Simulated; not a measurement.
# CuCrS2, PBE0: a self-consistent calculation at fixed positions

Program: an electronic-structure code (development build), plane waves with its own PAW datasets. The cell is strained, with displaced atoms. It was generated, and needn't be a real material.

## Input

Lengths are in Å, energies in eV and positions fractional. Keys for the starting density, mixing and convergence are left out.

```yaml
crystal:
  lattice:
    - [1.754397, 3.032643, 0.001621]
    - [-1.743365, 3.026274, -0.00399]
    - [0.00635, -2.022083, 6.266883]
  atoms:
    - { symbol: Cu, position: [0.173443, 0.095586, 0.435095], spin: 1.0 }
    - { symbol: Cr, position: [0.962488, 0.015578, 0.00458], spin: 3.0 }
    - { symbol: S, position: [0.305137, 0.371383, 0.820715] }
    - { symbol: S, position: [0.737961, 0.788302, 0.176261] }
kpoints:
  mp_grid: { grid: [6, 6, 3], shift: [0, 0, 0] }
magnetization:
  spin_polarized: true
scf:
  occupations: { method: fermi_dirac }
hamiltonian:
  pseudopotentials: { kind: paw }
  xc: pbe0
basis:
  ecutwfc: 420
```

## Result

- Free energy: -11807.8336 eV per cell, -2951.9584 eV per atom (its zero depends on the PAW datasets)
- Energy extrapolated to zero smearing: -11807.8336 eV per cell
- Valence electrons: 45
- k-points at the start of the run: 56
- Spin: collinear
- Total spin moment of the cell: about 3.0 μB

Electrons near each atom are the smooth valence density's integral over a sphere (radii in Å: Cu 1.40, Cr 1.40, S 1.32). The spheres may overlap, only waves up to 11 Å⁻¹ are summed, and the values aren't ionic charges. The spin moments are the program's own, from other spheres that don't overlap.

| Atom | Electrons | Spin moment, μB |
|---|---|---|
| Cu 1 | 18.29 | 0.03 |
| Cr 2 | 14.14 | 2.39 |
| S 3 | 5.64 | -0.02 |
| S 4 | 5.76 | -0.02 |

Long-wave Fourier components of the smooth valence density, as the integral over the cell of the density times exp(-iG·r), in electrons:

| h k l | d, Å | Re | Im |
|---|---|---|---|
| 0 0 1 | 6.266 | 0.64 | -7.29 |
| 0 0 2 | 3.133 | 16.3 | 10.2 |
| 1 0 0 | 2.996 | 14.8 | -10.6 |
| 1 1 -1 | 2.991 | 16.6 | 14.1 |
| 0 1 0 | 2.985 | 20.2 | -8.51 |
| 1 0 -1 | 2.885 | 2.99 | 17.5 |
| 1 1 0 | 2.883 | 3.81 | -10.3 |
| 0 1 -1 | 2.882 | -2.79 | 13.9 |
| 1 0 1 | 2.552 | 0.60 | 9.83 |
| 1 1 -2 | 2.547 | -0.02 | -8.40 |
| 0 1 1 | 2.540 | -2.52 | 0.17 |
| 0 1 -2 | 2.360 | 8.16 | -12.1 |
| 1 0 -2 | 2.358 | 1.23 | -9.55 |
| 1 1 1 | 2.358 | 2.08 | 14.8 |

This state isn't known to be the ground state. A hybrid can settle in a wrong state on a partly filled d or f shell, so these values are doubtful.
